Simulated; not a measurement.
# InRb2Br6Na, a composed functional: a self-consistent calculation at fixed positions

Program: an electronic-structure code (development build), plane waves with its own PAW datasets. The cell is a known structure type with other elements put in, at an estimated volume. It was generated, and needn't be a real material.

## Input

Lengths are in Å, energies in eV and positions fractional. Keys for the starting density, mixing and convergence are left out.

```yaml
crystal:
  lattice:
    - [0.0, 5.506131, 5.506131]
    - [5.506131, 0.0, 5.506131]
    - [5.506131, 5.506131, 0.0]
  atoms:
    - { symbol: In, position: [0.5, 0.5, 0.5] }
    - { symbol: Rb, position: [0.25, 0.25, 0.25] }
    - { symbol: Rb, position: [0.75, 0.75, 0.75] }
    - { symbol: Br, position: [0.73859, 0.26141, 0.26141] }
    - { symbol: Br, position: [0.26141, 0.73859, 0.26141] }
    - { symbol: Br, position: [0.26141, 0.73859, 0.73859] }
    - { symbol: Br, position: [0.73859, 0.26141, 0.73859] }
    - { symbol: Br, position: [0.26141, 0.26141, 0.73859] }
    - { symbol: Br, position: [0.73859, 0.73859, 0.26141] }
    - { symbol: Na, position: [0.0, 0.0, 0.0] }
kpoints:
  mp_grid: { grid: [2, 2, 2], shift: [0, 0, 0] }
magnetization:
  spin_polarized: false
scf:
  occupations: { method: fermi_dirac, width: 0.0167 }
hamiltonian:
  pseudopotentials: { kind: paw }
  xc:
    exchange: pbe
    correlation: pbe
    exx: [{ coeff: 0.276, omega: 1.054 }, { coeff: 0.08 }]
basis:
  ecutwfc: 420
```

## Result

The hybrid ran on the mesh above. Its free energy and density were then corrected to a 3×3×3 mesh, by adding the change that a PBE run showed between the two meshes.

- Free energy: -30349.6730 eV per cell, -3034.9673 eV per atom (its zero depends on the PAW datasets)
- Valence electrons: 82
- k-points at the start of the run: 3
- Spin: not polarised

Electrons near each atom are the smooth valence density's integral over a sphere (radii in Å: In 1.40, Rb 1.40, Br 1.40, Na 1.40). The spheres may overlap, only waves up to 11 Å⁻¹ are summed, and the values aren't ionic charges.

| Atom | Electrons |
|---|---|
| In 1 | 11.40 |
| Rb 2 | 7.43 |
| Rb 3 | 7.43 |
| Br 4 | 6.13 |
| Br 5 | 6.13 |
| Br 6 | 6.13 |
| Br 7 | 6.13 |
| Br 8 | 6.13 |
| Br 9 | 6.13 |
| Na 10 | 8.26 |

Long-wave Fourier components of the smooth valence density, as its integral over the cell times exp(-iG·r), in electrons:

| h k l | d, Å | Re | Im |
|---|---|---|---|
| 0 1 0 | 6.358 | -5.48 | 0.00 |
| 1 0 0 | 6.358 | -5.48 | 0.00 |
| 1 1 1 | 6.358 | -5.48 | 0.00 |
| 0 0 1 | 6.358 | -5.48 | 0.00 |
| 0 1 1 | 5.506 | 15.9 | 0.00 |
| 1 0 1 | 5.506 | 15.9 | 0.00 |
| 1 1 0 | 5.506 | 15.9 | 0.00 |
| 1 1 2 | 3.893 | 18.7 | 0.00 |
| 1 -1 0 | 3.893 | 18.7 | 0.00 |
| 0 1 -1 | 3.893 | 18.7 | 0.00 |
| 1 0 -1 | 3.893 | 18.7 | 0.00 |
| 1 2 1 | 3.893 | 18.7 | 0.00 |
| 2 1 1 | 3.893 | 18.7 | 0.00 |
| 0 1 2 | 3.320 | -0.72 | 0.00 |

This state isn't known to be the ground state.
